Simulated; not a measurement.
# ErAgCs2Br6, r2SCAN +U: a self-consistent calculation at fixed positions

Program: an electronic-structure code (development build), plane waves with its own PAW datasets. The cell is a known structure type with other elements put in, at an estimated volume. It was generated, and needn't be a real material.

## Input

Lengths are in Å, energies in eV and positions fractional. Keys for the starting density, mixing and convergence are left out.

```yaml
crystal:
  lattice:
    - [0.0, 5.6404986, 5.6404986]
    - [5.6404986, 0.0, 5.6404986]
    - [5.6404986, 5.6404986, 0.0]
  atoms:
    - { symbol: Er, position: [0.0, 0.0, 0.0], spin: 3.0 }
    - { symbol: Ag, position: [0.5, 0.5, 0.5] }
    - { symbol: Cs, position: [0.25, 0.25, 0.25] }
    - { symbol: Cs, position: [0.75, 0.75, 0.75] }
    - { symbol: Br, position: [0.757069472, 0.242930528, 0.242930528] }
    - { symbol: Br, position: [0.242930528, 0.757069472, 0.757069472] }
    - { symbol: Br, position: [0.242930528, 0.757069472, 0.242930528] }
    - { symbol: Br, position: [0.757069472, 0.242930528, 0.757069472] }
    - { symbol: Br, position: [0.242930528, 0.242930528, 0.757069472] }
    - { symbol: Br, position: [0.757069472, 0.757069472, 0.242930528] }
kpoints:
  mp_grid: { grid: [3, 3, 3], shift: [0.0, 0.0, 0.0] }
magnetization:
  spin_polarized: true
scf:
  occupations: { method: fermi_dirac }
hamiltonian:
  pseudopotentials: { kind: paw }
  xc: r2scan
  hubbard:
    projectors: all-electron-ortho-atomic
    sites: [{ species: Er, l: f, u_eff: 4.08 }]
basis:
  ecutwfc: 500
```

## Result

- Free energy: -47850.5416 eV per cell, -4785.0542 eV per atom (its zero depends on the PAW datasets)
- Energy extrapolated to zero smearing: -47850.5416 eV per cell
- Valence electrons: 101
- k-points at the start of the run: 14 (the crystal's symmetry wasn't imposed)
- Spin: collinear
- Total spin moment of the cell: about 3.0 μB

Electrons near each atom are the smooth valence density's integral over a sphere (radii in Å: Er 1.40, Ag 1.40, Cs 1.40, Br 1.40). The spheres may overlap, only waves up to 11 Å⁻¹ are summed, and the values aren't ionic charges. The spin moments are the program's own, from other spheres that don't overlap.

| Atom | Electrons | Spin moment, μB |
|---|---|---|
| Er 1 | 19.76 | 3.00 |
| Ag 2 | 17.82 | 0.00 |
| Cs 3 | 6.67 | 0.00 |
| Cs 4 | 6.67 | 0.00 |
| Br 5 | 6.14 | 0.00 |
| Br 6 | 6.14 | 0.00 |
| Br 7 | 6.14 | 0.00 |
| Br 8 | 6.14 | 0.00 |
| Br 9 | 6.14 | 0.00 |
| Br 10 | 6.14 | 0.00 |

Eigenvalues of the Hubbard occupation matrices (spin up; spin down):

- Er 1 4f: 1.00 1.00 1.00 1.00 1.00 1.00 1.00; 0.00 0.01 0.01 1.00 1.00 1.00 1.00

Long-wave Fourier components of the smooth valence density, as its integral over the cell times exp(-iG·r), in electrons:

| h k l | d, Å | Re | Im |
|---|---|---|---|
| 0 0 1 | 6.513 | 3.86 | 0.00 |
| 0 1 0 | 6.513 | 3.86 | 0.00 |
| 1 0 0 | 6.513 | 3.86 | 0.00 |
| 1 1 1 | 6.513 | 3.86 | 0.00 |
| 0 1 1 | 5.641 | 34.0 | 0.00 |
| 1 0 1 | 5.641 | 34.0 | 0.00 |
| 1 1 0 | 5.641 | 34.0 | 0.00 |
| 0 1 -1 | 3.988 | 32.1 | 0.00 |
| 1 0 -1 | 3.988 | 32.1 | 0.00 |
| 1 1 2 | 3.988 | 32.1 | 0.00 |
| 1 2 1 | 3.988 | 32.1 | 0.00 |
| 1 -1 0 | 3.988 | 32.1 | 0.00 |
| 2 1 1 | 3.988 | 32.1 | 0.00 |
| 0 1 2 | 3.401 | 1.35 | 0.00 |

This state isn't known to be the ground state. An open f shell has many self-consistent states, and a run often ends in a higher one.
